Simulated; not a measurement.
# Se8Hg2Sn2Ag4, PBE: a self-consistent calculation at fixed positions

Program: an electronic-structure code (development build), plane waves with its own PAW datasets. The cell is a slab in vacuum. It was generated, and needn't be a real material.

## Input

Lengths are in Å, energies in eV and positions fractional. Keys for the starting density, mixing and convergence are left out.

```yaml
crystal:
  lattice:
    - [7.114052, 0.0, 0.0]
    - [0.073176, 8.546686, 0.0]
    - [0.0, 0.0, 19.91002552]
  atoms:
    - { symbol: Se, position: [0.170759, 0.003193, 0.36600212] }
    - { symbol: Se, position: [0.68227, 0.463954, 0.63368501] }
    - { symbol: Hg, position: [0.496193, 0.98585, 0.36668406] }
    - { symbol: Hg, position: [0.996133, 0.479095, 0.63399788] }
    - { symbol: Se, position: [0.131322, 0.229573, 0.5577297] }
    - { symbol: Se, position: [0.610403, 0.219171, 0.4349469] }
    - { symbol: Se, position: [0.15829, 0.722235, 0.55771752] }
    - { symbol: Se, position: [0.623343, 0.782815, 0.4235084] }
    - { symbol: Sn, position: [0.036237, 0.993892, 0.62236455] }
    - { symbol: Sn, position: [0.511931, 0.499378, 0.37346042] }
    - { symbol: Ag, position: [0.522001, 0.217179, 0.5540811] }
    - { symbol: Ag, position: [0.986301, 0.265056, 0.43939921] }
    - { symbol: Ag, position: [0.530695, 0.713395, 0.55288958] }
    - { symbol: Ag, position: [0.024986, 0.745677, 0.43726907] }
    - { symbol: Se, position: [0.656198, 0.982994, 0.61203421] }
    - { symbol: Se, position: [0.167317, 0.532783, 0.38028361] }
kpoints:
  mp_grid: { grid: [3, 2, 1], shift: [0.0, 0.5, 0.0] }
magnetization:
  spin_polarized: false
scf:
  occupations: { method: fermi_dirac }
hamiltonian:
  pseudopotentials: { kind: paw }
  xc: pbe
basis:
  ecutwfc: 420
```

## Result

- Free energy: -113787.0672 eV per cell, -7111.6917 eV per atom (its zero depends on the PAW datasets)
- Energy extrapolated to zero smearing: -113786.8764 eV per cell
- Valence electrons: 272
- k-points at the start of the run: 3
- Spin: not polarised

Electrons near each atom are the smooth valence density's integral over a sphere (radii in Å: Se 1.40, Hg 1.40, Sn 1.40, Ag 1.40). The spheres may overlap, only waves up to 11 Å⁻¹ are summed, and the values aren't ionic charges.

| Atom | Electrons |
|---|---|
| Se 1 | 15.00 |
| Se 2 | 15.10 |
| Hg 3 | 18.92 |
| Hg 4 | 18.67 |
| Se 5 | 15.04 |
| Se 6 | 15.04 |
| Se 7 | 14.92 |
| Se 8 | 15.19 |
| Sn 9 | 12.13 |
| Sn 10 | 12.14 |
| Ag 11 | 18.04 |
| Ag 12 | 17.91 |
| Ag 13 | 17.91 |
| Ag 14 | 18.04 |
| Se 15 | 14.90 |
| Se 16 | 15.07 |

Long-wave Fourier components of the smooth valence density, as its integral over the cell times exp(-iG·r), in electrons:

| h k l | d, Å | Re | Im |
|---|---|---|---|
| 0 0 1 | 19.910 | -219 | -4.97 |
| 0 0 2 | 9.955 | 92.9 | 6.37 |
| 0 1 0 | 8.547 | 3.48 | 0.52 |
| 0 1 1 | 7.854 | 3.77 | -14.2 |
| 0 1 -1 | 7.854 | -10.9 | 13.9 |
| 1 0 0 | 7.114 | -3.80 | -0.84 |
| 1 0 1 | 6.699 | -16.6 | 15.3 |
| 1 0 -1 | 6.699 | 23.8 | -14.1 |
| 0 0 3 | 6.637 | 34.2 | -3.02 |
| 0 1 2 | 6.485 | -6.37 | 13.9 |
| 0 1 -2 | 6.485 | 13.1 | -15.8 |
| 1 0 2 | 5.788 | 18.7 | -14.0 |
| 1 0 -2 | 5.788 | -24.4 | 13.4 |
| 1 1 0 | 5.491 | -11.6 | -4.03 |

This state isn't known to be the ground state.
